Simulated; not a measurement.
# Cr4V2C4, a composed functional: a self-consistent calculation at fixed positions

Program: an electronic-structure code (development build), plane waves with its own PAW datasets. The cell matches entry 1530865 of the Crystallography Open Database, at 1.001 times its volume per atom.

## Input

Lengths are in Å, energies in eV and positions fractional. Keys for the starting density, mixing and convergence are left out.

```yaml
crystal:
  lattice:
    - [2.855244, 0.0, 0.0]
    - [1.427622, -4.644023, 0.0]
    - [0.0, 0.0, -7.002051]
  atoms:
    - { symbol: Cr, position: [0.142, 0.716, 0.931] }
    - { symbol: Cr, position: [0.858, 0.284, 0.431] }
    - { symbol: Cr, position: [0.858, 0.284, 0.069] }
    - { symbol: Cr, position: [0.142, 0.716, 0.569] }
    - { symbol: V, position: [0.406, 0.188, 0.75] }
    - { symbol: V, position: [0.594, 0.812, 0.25] }
    - { symbol: C, position: [0.755, 0.49, 0.75] }
    - { symbol: C, position: [0.245, 0.51, 0.25] }
    - { symbol: C, position: [0.5, 0.0, 0.0] }
    - { symbol: C, position: [0.5, 0.0, 0.5] }
kpoints:
  mp_grid: { grid: [7, 4, 3], shift: [0.0, 0.0, 0.5] }
magnetization:
  spin_polarized: false
scf:
  occupations: { method: fermi_dirac }
  lower_state_search: "off"
hamiltonian:
  pseudopotentials: { kind: paw }
  xc: { exchange: r2scan, correlation: pbe }
basis:
  ecutwfc: 500
```

## Result

- Free energy: -20371.2158 eV per cell, -2037.1216 eV per atom (its zero depends on the PAW datasets)
- Energy extrapolated to zero smearing: -20371.0965 eV per cell
- Valence electrons: 98
- k-points at the start of the run: 30
- Spin: not polarised

Electrons near each atom are the smooth valence density's integral over a sphere (radii in Å: Cr 1.40, V 1.40, C 1.06). The spheres may overlap, only waves up to 11 Å⁻¹ are summed, and the values aren't ionic charges.

| Atom | Electrons |
|---|---|
| Cr 1 | 14.16 |
| Cr 2 | 14.16 |
| Cr 3 | 14.16 |
| Cr 4 | 14.16 |
| V 5 | 13.29 |
| V 6 | 13.29 |
| C 7 | 3.98 |
| C 8 | 3.98 |
| C 9 | 4.28 |
| C 10 | 4.28 |

Long-wave Fourier components of the smooth valence density, as its integral over the cell times exp(-iG·r), in electrons:

| h k l | d, Å | Re | Im |
|---|---|---|---|
| 0 1 0 | 4.644 | -1.75 | 0.00 |
| 0 1 1 | 3.870 | 0.67 | 0.00 |
| 0 1 -1 | 3.870 | -0.67 | 0.00 |
| 0 0 2 | 3.501 | 8.16 | 0.00 |
| 0 1 2 | 2.796 | -2.14 | 0.00 |
| 0 1 -2 | 2.796 | -2.14 | 0.00 |
| 1 0 0 | 2.729 | 4.99 | 0.00 |
| 1 1 0 | 2.729 | 4.99 | 0.00 |
| 1 0 1 | 2.543 | 15.2 | 0.00 |
| 1 0 -1 | 2.543 | -15.2 | 0.00 |
| 1 1 1 | 2.543 | -15.2 | 0.00 |
| 1 1 -1 | 2.543 | 15.2 | 0.00 |
| 0 2 0 | 2.322 | -30.8 | 0.00 |
| 0 2 1 | 2.204 | 13.4 | 0.00 |

This state isn't known to be the ground state.
